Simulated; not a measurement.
# Sc5Pd4Si6, r2SCAN: a self-consistent calculation at fixed positions

Program: an electronic-structure code (development build), plane waves with its own PAW datasets. The cell is strained, with displaced atoms. It was generated, and needn't be a real material.

## Input

Lengths are in Å, energies in eV and positions fractional. Keys for the starting density, mixing and convergence are left out.

```yaml
crystal:
  lattice:
    - [-1.823158, 4.484422, 6.596876]
    - [3.926585, 0.154531, -0.026392]
    - [2.190759, 4.626007, -6.587569]
  atoms:
    - { symbol: Sc, position: [0.026982, 0.090787, 0.947922] }
    - { symbol: Sc, position: [0.227857, 0.295302, 0.707077] }
    - { symbol: Sc, position: [0.722017, 0.677415, 0.310942] }
    - { symbol: Sc, position: [0.631675, 0.416514, 0.706282] }
    - { symbol: Sc, position: [0.318674, 0.519146, 0.320801] }
    - { symbol: Pd, position: [0.409794, 0.152273, 0.088454] }
    - { symbol: Pd, position: [0.90113, 0.145601, 0.578763] }
    - { symbol: Pd, position: [0.561446, 0.837594, 0.908907] }
    - { symbol: Pd, position: [0.116346, 0.788325, 0.425649] }
    - { symbol: Si, position: [0.716925, 0.414495, 0.027873] }
    - { symbol: Si, position: [0.995859, 0.293564, 0.327111] }
    - { symbol: Si, position: [0.24104, 0.653802, 0.993103] }
    - { symbol: Si, position: [0.034001, 0.652986, 0.733665] }
    - { symbol: Si, position: [0.415998, 0.92246, 0.588272] }
    - { symbol: Si, position: [0.570901, 0.072248, 0.404553] }
kpoints:
  mp_grid: { grid: [3, 5, 3], shift: [0.0, 0.0, 0.0] }
magnetization:
  spin_polarized: false
scf:
  occupations: { method: fermi_dirac }
  lower_state_search: "off"
hamiltonian:
  pseudopotentials: { kind: paw }
  xc: r2scan
basis:
  ecutwfc: 500
```

## Result

- Free energy: -42488.4236 eV per cell, -2832.5616 eV per atom (its zero depends on the PAW datasets)
- Energy extrapolated to zero smearing: -42488.3477 eV per cell
- Valence electrons: 151
- k-points at the start of the run: 23
- Spin: not polarised

Electrons near each atom are the smooth valence density's integral over a sphere (radii in Å: Sc 1.40, Pd 1.40, Si 1.40). The spheres may overlap, only waves up to 11 Å⁻¹ are summed, and the values aren't ionic charges.

| Atom | Electrons |
|---|---|
| Sc 1 | 9.78 |
| Sc 2 | 9.99 |
| Sc 3 | 9.71 |
| Sc 4 | 9.83 |
| Sc 5 | 9.85 |
| Pd 6 | 17.72 |
| Pd 7 | 17.89 |
| Pd 8 | 17.80 |
| Pd 9 | 17.98 |
| Si 10 | 3.90 |
| Si 11 | 4.06 |
| Si 12 | 4.12 |
| Si 13 | 4.24 |
| Si 14 | 4.07 |
| Si 15 | 3.93 |

Long-wave Fourier components of the smooth valence density, as its integral over the cell times exp(-iG·r), in electrons:

| h k l | d, Å | Re | Im |
|---|---|---|---|
| 1 0 0 | 7.488 | -4.81 | -8.51 |
| 0 0 1 | 7.468 | -6.14 | 4.58 |
| 1 0 -1 | 6.579 | -21.2 | -5.19 |
| 1 0 1 | 4.545 | -39.6 | 1.91 |
| 2 0 -1 | 3.954 | 3.62 | -9.00 |
| 1 0 -2 | 3.946 | 7.94 | -4.83 |
| 1 -1 -1 | 3.768 | 20.8 | -4.39 |
| 2 0 0 | 3.744 | 10.6 | -8.33 |
| 0 1 0 | 3.740 | 12.3 | -4.13 |
| 0 0 2 | 3.734 | 12.1 | 8.39 |
| 0 1 1 | 3.706 | 23.8 | 0.66 |
| 1 -1 0 | 3.497 | 8.51 | 4.70 |
| 2 0 -2 | 3.289 | -10.8 | 2.32 |
| 1 -1 -2 | 3.245 | -1.27 | 2.72 |

This state isn't known to be the ground state.
